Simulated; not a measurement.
# MoKI2As6, LDA with spin-orbit coupling: a self-consistent calculation at fixed positions

Program: an electronic-structure code (development build), plane waves with its own PAW datasets. The cell is a known structure type with other elements put in, then strained and with its atoms displaced. It was generated, and needn't be a real material.

## Input

Lengths are in Å, energies in eV and positions fractional. Keys for the starting density, mixing and convergence are left out.

```yaml
crystal:
  lattice:
    - [-0.036323, 4.877535, 4.721926]
    - [5.003945, -0.063743, 4.749347]
    - [4.940227, 4.841237, -2.5e-05]
  atoms:
    - { symbol: Mo, position: [0.004331, 0.996555, 0.997322] }
    - { symbol: K, position: [0.504485, 0.49375, 0.499243] }
    - { symbol: I, position: [0.245697, 0.252465, 0.250264] }
    - { symbol: I, position: [0.749323, 0.750087, 0.742775] }
    - { symbol: As, position: [0.771983, 0.22753, 0.222889] }
    - { symbol: As, position: [0.219182, 0.778636, 0.226963] }
    - { symbol: As, position: [0.226142, 0.775501, 0.770258] }
    - { symbol: As, position: [0.774814, 0.215548, 0.778563] }
    - { symbol: As, position: [0.222062, 0.224344, 0.773445] }
    - { symbol: As, position: [0.775663, 0.771249, 0.227407] }
kpoints:
  mp_grid: { grid: [3, 3, 3], shift: [0.0, 0.5, 0.5] }
magnetization:
  noncollinear: true
  spin_orbit: true
scf:
  occupations: { method: fermi_dirac }
hamiltonian:
  pseudopotentials: { kind: paw_fr }
  xc: lda
basis:
  ecutwfc: 420
```

## Result

- Free energy: -49691.5013 eV per cell, -4969.1501 eV per atom (its zero depends on the PAW datasets)
- Energy extrapolated to zero smearing: -49691.3713 eV per cell
- Valence electrons: 147
- k-points at the start of the run: 14
- Spin: spinor wavefunctions, with every site's spin moment under 0.01 μB

Electrons near each atom are the smooth valence density's integral over a sphere (radii in Å: Mo 1.40, K 1.40, I 1.40, As 1.40). The spheres may overlap, only waves up to 11 Å⁻¹ are summed, and the values aren't ionic charges.

| Atom | Electrons |
|---|---|
| Mo 1 | 14.40 |
| K 2 | 8.29 |
| I 3 | 14.97 |
| I 4 | 14.98 |
| As 5 | 14.02 |
| As 6 | 14.17 |
| As 7 | 14.07 |
| As 8 | 14.15 |
| As 9 | 14.32 |
| As 10 | 14.24 |

Long-wave Fourier components of the smooth valence density, as its integral over the cell times exp(-iG·r), in electrons:

| h k l | d, Å | Re | Im |
|---|---|---|---|
| 0 1 0 | 5.681 | 17.1 | 0.08 |
| 1 0 0 | 5.637 | 17.4 | 0.03 |
| 0 0 1 | 5.585 | 15.5 | 0.14 |
| 1 1 1 | 5.585 | 17.0 | 0.26 |
| 0 1 1 | 4.989 | 17.2 | 0.37 |
| 1 0 1 | 4.891 | 17.4 | -0.53 |
| 1 1 0 | 4.736 | 17.0 | 0.15 |
| 1 -1 0 | 3.528 | 18.2 | -0.78 |
| 1 1 2 | 3.458 | 17.4 | 1.00 |
| 1 2 1 | 3.444 | 17.4 | 1.07 |
| 1 0 -1 | 3.425 | 17.3 | 0.18 |
| 0 1 -1 | 3.412 | 17.5 | -2.17 |
| 2 1 1 | 3.393 | 17.4 | -0.01 |
| 0 2 1 | 3.011 | 2.55 | 0.19 |

This state isn't known to be the ground state.
